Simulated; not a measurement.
# Ge2BLi4, HSE06: a self-consistent calculation at fixed positions

Program: an electronic-structure code (development build), plane waves with its own PAW datasets. The cell is strained, with displaced atoms. It was generated, and needn't be a real material.

## Input

Lengths are in Å, energies in eV and positions fractional. Keys for the starting density, mixing and convergence are left out.

```yaml
crystal:
  lattice:
    - [4.230771, 0.024093, 0.094132]
    - [-2.094521, 3.754938, -0.048257]
    - [-1.979555, 1.241732, 5.965964]
  atoms:
    - { symbol: Ge, position: [0.368236, 0.599897, 0.211568] }
    - { symbol: Ge, position: [0.316486, 0.758987, 0.813011] }
    - { symbol: B, position: [0.130207, 0.850125, 0.39795] }
    - { symbol: Li, position: [0.827829, 0.166947, 0.503242] }
    - { symbol: Li, position: [0.700262, 0.28525, 0.110203] }
    - { symbol: Li, position: [0.962562, 0.009339, 0.966084] }
    - { symbol: Li, position: [0.569288, 0.420591, 0.62274] }
kpoints:
  mp_grid: { grid: [3, 3, 2], shift: [0, 0, 0] }
magnetization:
  spin_polarized: false
scf:
  occupations: { method: gaussian, width: 0.2805 }
hamiltonian:
  pseudopotentials: { kind: paw }
  xc: hse06
basis:
  ecutwfc: 420
```

## Result

The hybrid ran on the mesh above. Its free energy and density were then corrected to a 5×5×3 mesh, by adding the change that a PBE run showed between the two meshes.

- Free energy: -9565.3196 eV per cell, -1366.4742 eV per atom (its zero depends on the PAW datasets)
- Valence electrons: 43
- k-points at the start of the run: 10
- Spin: not polarised

Electrons near each atom are the smooth valence density's integral over a sphere (radii in Å: Ge 1.40, B 1.15, Li 1.40). The spheres may overlap, only waves up to 11 Å⁻¹ are summed, and the values aren't ionic charges.

| Atom | Electrons |
|---|---|
| Ge 1 | 13.00 |
| Ge 2 | 13.03 |
| B 3 | 2.26 |
| Li 4 | 2.80 |
| Li 5 | 2.94 |
| Li 6 | 2.89 |
| Li 7 | 2.89 |

Long-wave Fourier components of the smooth valence density, as its integral over the cell times exp(-iG·r), in electrons:

| h k l | d, Å | Re | Im |
|---|---|---|---|
| 0 0 1 | 6.009 | 5.96 | -1.24 |
| 0 1 0 | 3.688 | -6.21 | 13.6 |
| 1 0 0 | 3.656 | -9.94 | -13.8 |
| 1 -1 -1 | 3.569 | -8.59 | 12.4 |
| 0 1 1 | 3.474 | -4.07 | 12.9 |
| 1 -1 0 | 3.445 | -8.51 | 12.1 |
| 1 0 -1 | 3.382 | -3.50 | -6.78 |
| 0 0 2 | 3.005 | -11.1 | 0.78 |
| 1 0 1 | 2.916 | -0.96 | -2.96 |
| 0 1 -1 | 2.892 | 2.72 | -2.15 |
| 1 -1 -2 | 2.793 | 4.87 | -3.37 |
| 1 -1 1 | 2.623 | 3.23 | -3.06 |
| 0 1 2 | 2.603 | 1.38 | -5.65 |
| 1 0 -2 | 2.536 | 4.57 | 9.68 |

This state isn't known to be the ground state.
